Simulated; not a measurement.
# PdCl2, CAM-B3LYP: a self-consistent calculation at fixed positions

Program: an electronic-structure code (development build), plane waves with its own PAW datasets. The cell is a known structure type with other elements put in, at an estimated volume. It was generated, and needn't be a real material.

## Input

Lengths are in Å, energies in eV and positions fractional. Keys for the starting density, mixing and convergence are left out.

```yaml
crystal:
  lattice:
    - [1.029282, -3.427522, 0.0]
    - [0.0, 1.868303, -3.052344]
    - [6.221483, 0.0, 0.0]
  atoms:
    - { symbol: Pd, position: [0.0, 0.0, 0.0] }
    - { symbol: Cl, position: [0.5, 0.75, 0.75] }
    - { symbol: Cl, position: [0.5, 0.25, 0.25] }
kpoints:
  mp_grid: { grid: [4, 4, 2], shift: [0, 0, 0] }
magnetization:
  spin_polarized: false
scf:
  occupations: { method: fermi_dirac }
hamiltonian:
  pseudopotentials: { kind: paw }
  xc: cam_b3lyp
basis:
  ecutwfc: 420
```

## Result

The hybrid ran on the mesh above. Its free energy and density were then corrected to a 6×6×3 mesh, by adding the change that a BLYP run showed between the two meshes.

- Free energy: -9160.8118 eV per cell, -3053.6039 eV per atom (its zero depends on the PAW datasets)
- Valence electrons: 32
- k-points at the start of the run: 14
- Spin: not polarised

Electrons near each atom are the smooth valence density's integral over a sphere (radii in Å: Pd 1.40, Cl 1.28). The spheres may overlap, only waves up to 11 Å⁻¹ are summed, and the values aren't ionic charges.

| Atom | Electrons |
|---|---|
| Pd 1 | 17.02 |
| Cl 2 | 6.21 |
| Cl 3 | 6.21 |

Long-wave Fourier components of the smooth valence density, as its integral over the cell times exp(-iG·r), in electrons:

| h k l | d, Å | Re | Im |
|---|---|---|---|
| 0 0 1 | 5.868 | 15.7 | 0.00 |
| 0 1 0 | 3.052 | 11.7 | 0.00 |
| 1 0 1 | 3.052 | 11.7 | 0.00 |
| 1 -1 0 | 3.052 | 11.7 | 0.00 |
| 0 0 2 | 2.934 | 4.65 | 0.00 |
| 1 0 0 | 2.923 | 4.62 | 0.00 |
| 0 1 1 | 2.923 | 4.62 | 0.00 |
| 1 -1 1 | 2.923 | 4.62 | 0.00 |
| 0 1 -1 | 2.534 | 15.1 | 0.00 |
| 1 0 2 | 2.534 | 15.4 | 0.00 |
| 1 -1 -1 | 2.534 | 15.1 | 0.00 |
| 1 0 -1 | 2.326 | 8.98 | 0.00 |
| 1 -1 2 | 2.326 | 9.06 | 0.00 |
| 0 1 2 | 2.326 | 9.06 | 0.00 |

A later search on this cell and these settings reached a state 121 meV per atom lower, so the state above isn't the ground state.
